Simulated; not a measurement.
# CoMn, PBE: a self-consistent calculation at fixed positions

Program: an electronic-structure code (development build), plane waves with its own PAW datasets. The cell is a known structure type with other elements put in, at an estimated volume. It was generated, and needn't be a real material.

## Input

Lengths are in Å, energies in eV and positions fractional. Keys for the starting density, mixing and convergence are left out.

```yaml
crystal:
  lattice:
    - [2.95326619, 0.0, 0.0]
    - [0.0, 2.95326619, 0.0]
    - [0.0, 0.0, 2.95326619]
  atoms:
    - { symbol: Co, position: [0.0, 0.0, 0.0], spin: 2.28, spin_axis: [0.43119, -0.78221, 0.4497] }
    - { symbol: Mn, position: [0.5, 0.5, 0.5], spin: 3.41, spin_axis: [0.46836, -0.17958, 0.8651] }
kpoints:
  mp_grid: { grid: [6, 6, 6], shift: [0.5, 0.5, 0.5] }
magnetization:
  noncollinear: true
  spin_orbit: false
scf:
  occupations: { method: methfessel_paxton, width: 0.2016 }
hamiltonian:
  pseudopotentials: { kind: paw }
  xc: pbe
basis:
  ecutwfc: 420
```

## Result

The moments were held by a constraint that the input above leaves out: spin_locking {"lock_directions": true}.

- Free energy: -9024.8420 eV per cell, -4512.4210 eV per atom (its zero depends on the PAW datasets)
- Energy extrapolated to zero smearing: -9024.8394 eV per cell
- Valence electrons: 32
- k-points at the start of the run: 10
- Spin: spinor wavefunctions
- Total spin moment of the cell: about (1.9, -1.4, 3.2) μB

Electrons near each atom are the smooth valence density's integral over a sphere (radii in Å: Co 1.39, Mn 1.40). The spheres may overlap, only waves up to 11 Å⁻¹ are summed, and the values aren't ionic charges. The spin moments are the program's own, under a smooth weight round each atom that overlaps its neighbours', so an atom can show some of a neighbour's spin and they needn't add up to the total.

| Atom | Electrons | Spin moment (x, y, z), μB |
|---|---|---|
| Co 1 | 16.74 | 0.52, -0.89, 0.57 |
| Mn 2 | 14.64 | 1.35, -0.52, 2.49 |

Long-wave Fourier components of the smooth valence density, as its integral over the cell times exp(-iG·r), in electrons:

| h k l | d, Å | Re | Im |
|---|---|---|---|
| 0 0 1 | 2.953 | 2.21 | 0.00 |
| 0 1 0 | 2.953 | 2.21 | 0.00 |
| 1 0 0 | 2.953 | 2.21 | 0.00 |
| 0 1 1 | 2.088 | 17.6 | 0.00 |
| 0 1 -1 | 2.088 | 17.6 | 0.00 |
| 1 0 1 | 2.088 | 17.6 | 0.00 |
| 1 0 -1 | 2.088 | 17.6 | 0.00 |
| 1 1 0 | 2.088 | 17.6 | 0.00 |
| 1 -1 0 | 2.088 | 17.6 | 0.00 |
| 1 1 1 | 1.705 | 1.94 | 0.00 |
| 1 1 -1 | 1.705 | 1.94 | 0.00 |
| 1 -1 1 | 1.705 | 1.94 | 0.00 |
| 1 -1 -1 | 1.705 | 1.94 | 0.00 |
| 0 0 2 | 1.477 | 12.0 | 0.00 |
